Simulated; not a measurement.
# Cl2O8Cu4As2, a composed functional: a self-consistent calculation at fixed positions

Program: an electronic-structure code (development build), plane waves with its own PAW datasets. The cell is strained, with displaced atoms. It was generated, and needn't be a real material.

## Input

Lengths are in Å, energies in eV and positions fractional. Keys for the starting density, mixing and convergence are left out.

```yaml
crystal:
  lattice:
    - [6.963213, -0.006698, 0.013957]
    - [-0.006418, 6.478984, -0.021367]
    - [-0.087546, -0.015887, 4.865037]
  atoms:
    - { symbol: Cl, position: [0.222743, 0.26122, 0.827489] }
    - { symbol: Cl, position: [0.763578, 0.736667, 0.134326] }
    - { symbol: O, position: [0.211143, 0.546233, 0.309408] }
    - { symbol: O, position: [0.79228, 0.060463, 0.692838] }
    - { symbol: O, position: [0.783353, 0.455964, 0.672406] }
    - { symbol: O, position: [0.194454, 0.950325, 0.364749] }
    - { symbol: Cu, position: [0.991404, 0.996326, 0.006113] }
    - { symbol: Cu, position: [0.002162, 0.503198, 0.999421] }
    - { symbol: O, position: [0.436562, 0.761735, 0.655877] }
    - { symbol: O, position: [0.552953, 0.249527, 0.335445] }
    - { symbol: O, position: [0.071655, 0.760961, 0.788829] }
    - { symbol: O, position: [0.926475, 0.256962, 0.209026] }
    - { symbol: Cu, position: [0.297015, 0.265711, 0.361166] }
    - { symbol: Cu, position: [0.730901, 0.772724, 0.663337] }
    - { symbol: As, position: [0.260451, 0.756571, 0.509926] }
    - { symbol: As, position: [0.731878, 0.260453, 0.531823] }
kpoints:
  mp_grid: { grid: [3, 3, 4], shift: [0.0, 0.0, 0.0] }
magnetization:
  spin_polarized: false
scf:
  occupations: { method: tetrahedron }
  lower_state_search: "off"
hamiltonian:
  pseudopotentials: { kind: paw }
  xc:
    exchange: { pbe: { weight: 1.0, kappa: 0.645, mu: 0.249 } }
    correlation: lda
basis:
  ecutwfc: 420
```

## Result

- Free energy: -43274.5204 eV per cell, -2704.6575 eV per atom (its zero depends on the PAW datasets)
- Valence electrons: 168
- k-points at the start of the run: 19
- Spin: not polarised

Electrons near each atom are the smooth valence density's integral over a sphere (radii in Å: Cl 1.28, O 0.95, Cu 1.40, As 1.40). The spheres may overlap, only waves up to 11 Å⁻¹ are summed, and the values aren't ionic charges.

| Atom | Electrons |
|---|---|
| Cl 1 | 6.31 |
| Cl 2 | 6.33 |
| O 3 | 5.82 |
| O 4 | 5.98 |
| O 5 | 6.13 |
| O 6 | 6.04 |
| Cu 7 | 18.67 |
| Cu 8 | 18.73 |
| O 9 | 6.30 |
| O 10 | 5.99 |
| O 11 | 5.70 |
| O 12 | 5.61 |
| Cu 13 | 18.96 |
| Cu 14 | 18.64 |
| As 15 | 18.42 |
| As 16 | 18.06 |

Long-wave Fourier components of the smooth valence density, as its integral over the cell times exp(-iG·r), in electrons:

| h k l | d, Å | Re | Im |
|---|---|---|---|
| 1 0 0 | 6.962 | 33.0 | 1.23 |
| 0 1 0 | 6.479 | -0.11 | 0.41 |
| 0 0 1 | 4.865 | -17.1 | 5.44 |
| 1 -1 0 | 4.748 | 4.25 | -0.73 |
| 1 1 0 | 4.738 | -2.98 | 7.15 |
| 1 0 -1 | 4.018 | 72.5 | 3.23 |
| 1 0 1 | 3.958 | 14.2 | 6.18 |
| 0 1 -1 | 3.903 | 28.1 | -1.35 |
| 0 1 1 | 3.878 | -30.7 | 7.02 |
| 2 0 0 | 3.481 | -29.5 | 4.03 |
| 1 1 -1 | 3.421 | -18.7 | -0.17 |
| 1 -1 -1 | 3.408 | 17.4 | 5.71 |
| 1 -1 1 | 3.388 | 4.55 | 1.76 |
| 1 1 1 | 3.368 | -5.76 | 0.18 |

This state isn't known to be the ground state.
